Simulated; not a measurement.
# Ir4, a composed functional: a self-consistent calculation at fixed positions

Program: an electronic-structure code (development build), plane waves with its own PAW datasets. The cell is a slab in vacuum. It was generated, and needn't be a real material.

## Input

Lengths are in Å, energies in eV and positions fractional. Keys for the starting density, mixing and convergence are left out.

```yaml
crystal:
  lattice:
    - [2.829157, 0.0, 0.0]
    - [1.499853, 2.462686, 0.0]
    - [0.0, 0.0, 23.65131259]
  atoms:
    - { symbol: Ir, position: [0.217458, 0.121947, 0.35938809] }
    - { symbol: Ir, position: [0.452255, 0.427202, 0.45883881] }
    - { symbol: Ir, position: [0.887553, 0.671548, 0.5454359] }
    - { symbol: Ir, position: [0.241604, 0.956573, 0.64061191] }
kpoints:
  mp_grid: { grid: [7, 7, 1], shift: [0.5, 0.5, 0.0] }
magnetization:
  spin_polarized: false
scf:
  occupations: { method: fermi_dirac }
  lower_state_search: "off"
hamiltonian:
  pseudopotentials: { kind: paw }
  xc: { exchange: b88, correlation: none }
efield:
  axis: 3
  dipole_correction: true
basis:
  ecutwfc: 420
```

## Result

- Free energy: -47382.0918 eV per cell, -11845.5230 eV per atom (its zero depends on the PAW datasets)
- Energy extrapolated to zero smearing: -47382.0032 eV per cell
- Valence electrons: 68
- k-points at the start of the run: 25
- Spin: not polarised

Electrons near each atom are the smooth valence density's integral over a sphere (radii in Å: Ir 1.40). The spheres may overlap, only waves up to 11 Å⁻¹ are summed, and the values aren't ionic charges.

| Atom | Electrons |
|---|---|
| Ir 1 | 15.70 |
| Ir 2 | 16.05 |
| Ir 3 | 16.10 |
| Ir 4 | 15.75 |

Long-wave Fourier components of the smooth valence density, as its integral over the cell times exp(-iG·r), in electrons:

| h k l | d, Å | Re | Im |
|---|---|---|---|
| 0 0 1 | 23.651 | -53.8 | 0.43 |
| 0 0 2 | 11.826 | 21.6 | -0.75 |
| 0 0 3 | 7.884 | 6.14 | 0.86 |
| 0 0 4 | 5.913 | -13.4 | -0.73 |
| 0 0 5 | 4.730 | 2.24 | 0.38 |
| 0 0 6 | 3.942 | 12.0 | 0.12 |
| 0 0 7 | 3.379 | -14.7 | -0.68 |
| 0 0 8 | 2.956 | 2.91 | 1.19 |
| 0 0 9 | 2.628 | 14.5 | -1.58 |
| 1 1 0 | 2.490 | -3.35 | -5.88 |
| 1 1 1 | 2.476 | 3.80 | 2.67 |
| 1 1 -1 | 2.476 | 1.40 | -0.68 |
| 0 1 0 | 2.463 | 2.41 | 0.13 |
| 0 1 1 | 2.449 | -6.61 | 1.04 |

This state isn't known to be the ground state.
